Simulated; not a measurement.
# Nd2Fe2Si4, PBE: a self-consistent calculation at fixed positions

Program: an electronic-structure code (development build), plane waves with its own PAW datasets. The cell is strained, with displaced atoms. It was generated, and needn't be a real material.

## Input

Lengths are in Å, energies in eV and positions fractional. Keys for the starting density, mixing and convergence are left out.

```yaml
crystal:
  lattice:
    - [4.053652, -0.001459, -0.006174]
    - [2.029852, -8.37796, 0.004402]
    - [0.006059, 0.003542, -4.017215]
  atoms:
    - { symbol: Nd, position: [0.128581, 0.77906, 0.800777] }
    - { symbol: Nd, position: [0.881161, 0.220754, 0.25241] }
    - { symbol: Fe, position: [0.648177, 0.493347, 0.76516] }
    - { symbol: Fe, position: [0.284261, 0.527754, 0.237073] }
    - { symbol: Si, position: [0.47775, 0.083443, 0.769398] }
    - { symbol: Si, position: [0.568014, 0.91816, 0.1705] }
    - { symbol: Si, position: [0.273233, 0.360179, 0.751075] }
    - { symbol: Si, position: [0.648975, 0.626099, 0.229924] }
kpoints:
  mp_grid: { grid: [5, 2, 5], shift: [0.0, 0.0, 0.5] }
magnetization:
  spin_polarized: false
scf:
  occupations: { method: fermi_dirac }
  lower_state_search: "off"
hamiltonian:
  pseudopotentials: { kind: paw }
  xc: pbe
basis:
  ecutwfc: 420
```

## Result

- Free energy: -26165.3406 eV per cell, -3270.6676 eV per atom (its zero depends on the PAW datasets)
- Energy extrapolated to zero smearing: -26164.7934 eV per cell
- Valence electrons: 76
- k-points at the start of the run: 26
- Spin: not polarised

Electrons near each atom are the smooth valence density's integral over a sphere (radii in Å: Nd 1.40, Fe 1.40, Si 1.40). The spheres may overlap, only waves up to 11 Å⁻¹ are summed, and the values aren't ionic charges.

| Atom | Electrons |
|---|---|
| Nd 1 | 11.70 |
| Nd 2 | 11.60 |
| Fe 3 | 16.34 |
| Fe 4 | 16.44 |
| Si 5 | 3.65 |
| Si 6 | 3.65 |
| Si 7 | 3.88 |
| Si 8 | 4.62 |

Long-wave Fourier components of the smooth valence density, as the integral over the cell of the density times exp(-iG·r), in electrons:

| h k l | d, Å | Re | Im |
|---|---|---|---|
| 0 1 0 | 8.377 | -24.4 | 1.79 |
| 0 2 0 | 4.189 | 10.5 | -3.56 |
| 0 0 1 | 4.017 | 6.60 | -0.23 |
| 1 1 0 | 3.941 | 22.3 | 1.61 |
| 1 0 0 | 3.939 | -3.37 | -2.53 |
| 0 1 -1 | 3.625 | 7.62 | 3.23 |
| 0 1 1 | 3.620 | -9.62 | 3.27 |
| 1 2 0 | 3.282 | -20.0 | 0.28 |
| 1 -1 0 | 3.279 | -0.12 | 3.17 |
| 0 2 -1 | 2.902 | 10.0 | -0.06 |
| 0 2 1 | 2.897 | -8.99 | 1.47 |
| 1 0 1 | 2.817 | -9.69 | -5.63 |
| 1 1 1 | 2.817 | 12.0 | 3.11 |
| 1 1 -1 | 2.810 | -8.21 | -1.15 |

This state isn't known to be the ground state. Spin polarisation was switched off, and a magnetic state may lie much lower.
